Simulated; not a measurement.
# Li2O8P2Ni2, r2SCAN: a self-consistent calculation at fixed positions

Program: an electronic-structure code (development build), plane waves with its own PAW datasets. The cell is strained, with displaced atoms. It was generated, and needn't be a real material.

## Input

Lengths are in Å, energies in eV and positions fractional. Keys for the starting density, mixing and convergence are left out.

```yaml
crystal:
  lattice:
    - [2.652794, 4.046836, -0.013994]
    - [2.652334, -4.046533, 0.013861]
    - [0.000152, 0.02099, -6.088357]
  atoms:
    - { symbol: Li, position: [0.662815, 0.309033, 0.757588] }
    - { symbol: Li, position: [0.343927, 0.682567, 0.263375] }
    - { symbol: O, position: [0.255197, 0.771734, 0.972357] }
    - { symbol: O, position: [0.742508, 0.228365, 0.442473] }
    - { symbol: O, position: [0.769294, 0.253386, 0.04768] }
    - { symbol: O, position: [0.236322, 0.742677, 0.536787] }
    - { symbol: P, position: [0.366135, 0.642798, 0.734261] }
    - { symbol: P, position: [0.660196, 0.345097, 0.245605] }
    - { symbol: O, position: [0.710955, 0.766, 0.749785] }
    - { symbol: O, position: [0.289515, 0.227521, 0.246929] }
    - { symbol: O, position: [0.753149, 0.695127, 0.258472] }
    - { symbol: O, position: [0.238227, 0.294007, 0.760358] }
    - { symbol: Ni, position: [0.005683, 0.979195, 0.004547] }
    - { symbol: Ni, position: [0.995179, 0.9864, 0.501398] }
kpoints:
  mp_grid: { grid: [4, 4, 3], shift: [0.0, 0.0, 0.5] }
magnetization:
  spin_polarized: false
scf:
  occupations: { method: fermi_dirac }
  lower_state_search: "off"
hamiltonian:
  pseudopotentials: { kind: paw }
  xc: r2scan
basis:
  ecutwfc: 500
```

## Result

- Free energy: -18172.8600 eV per cell, -1298.0614 eV per atom (its zero depends on the PAW datasets)
- Energy extrapolated to zero smearing: -18172.7086 eV per cell
- Valence electrons: 100
- k-points at the start of the run: 26
- Spin: not polarised

Electrons near each atom are the smooth valence density's integral over a sphere (radii in Å: Li 1.40, O 0.95, P 1.39, Ni 1.38). The spheres may overlap, only waves up to 11 Å⁻¹ are summed, and the values aren't ionic charges.

| Atom | Electrons |
|---|---|
| Li 1 | 3.44 |
| Li 2 | 3.92 |
| O 3 | 5.80 |
| O 4 | 6.04 |
| O 5 | 6.05 |
| O 6 | 5.97 |
| P 7 | 8.96 |
| P 8 | 10.15 |
| O 9 | 5.95 |
| O 10 | 5.84 |
| O 11 | 5.93 |
| O 12 | 5.91 |
| Ni 13 | 17.82 |
| Ni 14 | 17.70 |

Long-wave Fourier components of the smooth valence density, as its integral over the cell times exp(-iG·r), in electrons:

| h k l | d, Å | Re | Im |
|---|---|---|---|
| 0 0 1 | 6.088 | 0.02 | -1.82 |
| 1 0 0 | 4.437 | 23.7 | 0.20 |
| 0 1 0 | 4.437 | 24.8 | 3.03 |
| 1 -1 0 | 4.047 | 24.7 | -3.09 |
| 1 0 1 | 3.592 | 5.73 | -1.44 |
| 0 1 -1 | 3.592 | 5.39 | -0.25 |
| 1 0 -1 | 3.579 | -5.04 | -1.03 |
| 0 1 1 | 3.579 | -4.97 | -0.88 |
| 1 -1 1 | 3.381 | -6.93 | -0.80 |
| 1 -1 -1 | 3.360 | 6.54 | -3.40 |
| 0 0 2 | 3.044 | 18.0 | -0.07 |
| 1 1 0 | 2.653 | 31.0 | 1.96 |
| 1 0 2 | 2.515 | 28.7 | -2.80 |
| 0 1 -2 | 2.514 | 28.2 | 4.35 |

This state isn't known to be the ground state.
